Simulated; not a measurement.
# I3Tl2Ag2, r2SCAN: a self-consistent calculation at fixed positions

Program: an electronic-structure code (development build), plane waves with its own PAW datasets. The cell is a crystal's, with a point defect. It was generated, and needn't be a real material.

## Input

Lengths are in Å, energies in eV and positions fractional. Keys for the starting density, mixing and convergence are left out.

```yaml
crystal:
  lattice:
    - [-4.069265, 4.233218, 3.773474]
    - [4.077104, -4.143808, 3.684662]
    - [4.308202, 4.382745, -3.676126]
  atoms:
    - { symbol: I, position: [0.689361, 0.190365, 0.866316] }
    - { symbol: I, position: [0.311155, 0.801863, 0.137135] }
    - { symbol: I, position: [0.8204, 0.673295, 0.489316] }
    - { symbol: Tl, position: [0.244382, 0.249819, 0.001744] }
    - { symbol: Tl, position: [0.73512, 0.752303, 0.995379] }
    - { symbol: Ag, position: [0.236703, 0.74004, 0.46703] }
    - { symbol: Ag, position: [0.742137, 0.254334, 0.506249] }
kpoints:
  mp_grid: { grid: [3, 3, 3], shift: [0.5, 0.0, 0.5] }
magnetization:
  spin_polarized: false
scf:
  occupations: { method: gaussian, width: 0.0141 }
  lower_state_search: "off"
hamiltonian:
  pseudopotentials: { kind: paw }
  xc: r2scan
basis:
  ecutwfc: 500
```

## Result

- Free energy: -60710.3377 eV per cell, -8672.9054 eV per atom (its zero depends on the PAW datasets)
- Energy extrapolated to zero smearing: -60710.3375 eV per cell
- Valence electrons: 115
- k-points at the start of the run: 14
- Spin: not polarised

Electrons near each atom are the smooth valence density's integral over a sphere (radii in Å: I 1.40, Tl 1.40, Ag 1.40). The spheres may overlap, only waves up to 11 Å⁻¹ are summed, and the values aren't ionic charges.

| Atom | Electrons |
|---|---|
| I 1 | 15.09 |
| I 2 | 15.12 |
| I 3 | 15.10 |
| Tl 4 | 11.15 |
| Tl 5 | 11.15 |
| Ag 6 | 17.93 |
| Ag 7 | 17.91 |

Long-wave Fourier components of the smooth valence density, as its integral over the cell times exp(-iG·r), in electrons:

| h k l | d, Å | Re | Im |
|---|---|---|---|
| 0 0 1 | 6.177 | -7.14 | -3.84 |
| 1 -1 0 | 5.840 | -32.6 | -11.0 |
| 1 0 0 | 5.701 | -4.66 | 13.1 |
| 0 1 0 | 5.572 | 1.88 | 12.9 |
| 0 1 -1 | 5.571 | -10.0 | -13.4 |
| 1 0 -1 | 5.566 | 9.33 | -12.4 |
| 1 -1 1 | 4.302 | 23.9 | 15.9 |
| 1 -1 -1 | 4.188 | 23.8 | 11.0 |
| 1 1 -1 | 3.728 | -9.79 | -0.33 |
| 1 0 1 | 3.499 | -30.4 | -11.0 |
| 0 1 1 | 3.438 | 31.3 | -8.87 |
| 0 1 -2 | 3.437 | -19.6 | 8.74 |
| 1 0 -2 | 3.406 | 21.7 | 10.5 |
| 2 -1 0 | 3.371 | 19.1 | 1.83 |

This state isn't known to be the ground state.
